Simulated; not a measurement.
# Pb2Tl4Zr2S8, BLYP: a self-consistent calculation at fixed positions

Program: an electronic-structure code (development build), plane waves with its own PAW datasets. The cell is strained, with displaced atoms. It was generated, and needn't be a real material.

## Input

Lengths are in Å, energies in eV and positions fractional. Keys for the starting density, mixing and convergence are left out.

```yaml
crystal:
  lattice:
    - [-0.027719, 8.203603, 0.062536]
    - [7.767896, -4.127879, -0.097997]
    - [2.271046, -0.056025, -6.488413]
  atoms:
    - { symbol: Pb, position: [0.616825, 0.005726, 0.751792] }
    - { symbol: Pb, position: [0.389574, 0.012147, 0.228716] }
    - { symbol: Tl, position: [0.636933, 0.48791, 0.759954] }
    - { symbol: Tl, position: [0.121243, 0.494236, 0.737873] }
    - { symbol: Tl, position: [0.38133, 0.505279, 0.244223] }
    - { symbol: Tl, position: [0.88338, 0.498207, 0.278772] }
    - { symbol: Zr, position: [0.109667, 0.001199, 0.748919] }
    - { symbol: Zr, position: [0.891993, 0.994844, 0.266442] }
    - { symbol: S, position: [0.188239, 0.175989, 0.023378] }
    - { symbol: S, position: [0.014472, 0.820055, 0.505318] }
    - { symbol: S, position: [0.777978, 0.807296, 0.993942] }
    - { symbol: S, position: [0.979769, 0.178665, 0.506457] }
    - { symbol: S, position: [0.467653, 0.216404, 0.535476] }
    - { symbol: S, position: [0.241393, 0.790639, 0.958562] }
    - { symbol: S, position: [0.572784, 0.788714, 0.451975] }
    - { symbol: S, position: [0.773823, 0.209263, 0.033445] }
kpoints:
  mp_grid: { grid: [3, 3, 3], shift: [0.5, 0.5, 0.5] }
magnetization:
  spin_polarized: false
scf:
  occupations: { method: fermi_dirac }
  lower_state_search: "off"
hamiltonian:
  pseudopotentials: { kind: paw }
  xc: blyp
basis:
  ecutwfc: 420
```

## Result

- Free energy: -85417.7952 eV per cell, -5338.6122 eV per atom (its zero depends on the PAW datasets)
- Energy extrapolated to zero smearing: -85417.7948 eV per cell
- Valence electrons: 152
- k-points at the start of the run: 14
- Spin: not polarised

Electrons near each atom are the smooth valence density's integral over a sphere (radii in Å: Pb 1.40, Tl 1.40, Zr 1.40, S 1.32). The spheres may overlap, only waves up to 11 Å⁻¹ are summed, and the values aren't ionic charges.

| Atom | Electrons |
|---|---|
| Pb 1 | 11.93 |
| Pb 2 | 11.88 |
| Tl 3 | 11.18 |
| Tl 4 | 11.17 |
| Tl 5 | 11.18 |
| Tl 6 | 11.16 |
| Zr 7 | 9.91 |
| Zr 8 | 10.11 |
| S 9 | 5.44 |
| S 10 | 5.47 |
| S 11 | 5.35 |
| S 12 | 5.46 |
| S 13 | 5.31 |
| S 14 | 5.32 |
| S 15 | 5.36 |
| S 16 | 5.33 |

Long-wave Fourier components of the smooth valence density, as its integral over the cell times exp(-iG·r), in electrons:

| h k l | d, Å | Re | Im |
|---|---|---|---|
| 0 1 0 | 7.297 | 13.3 | -1.89 |
| 1 -1 0 | 7.155 | 1.54 | -0.46 |
| 1 0 0 | 7.147 | 2.86 | 2.72 |
| 0 0 1 | 6.468 | -1.09 | -0.05 |
| 0 1 1 | 5.940 | 3.06 | 0.10 |
| 1 -1 -1 | 5.293 | -3.77 | 2.55 |
| 1 0 1 | 5.207 | -3.47 | -1.53 |
| 1 0 -1 | 4.468 | -0.07 | -3.57 |
| 1 -1 1 | 4.420 | -1.61 | -2.32 |
| 0 1 -1 | 4.188 | 1.21 | 0.22 |
| 1 -2 0 | 4.186 | 2.27 | -1.95 |
| 1 1 0 | 4.182 | -1.15 | 0.02 |
| 1 -2 -1 | 4.121 | -0.12 | 0.91 |
| 2 -1 0 | 4.101 | 2.45 | 1.21 |

This state isn't known to be the ground state.
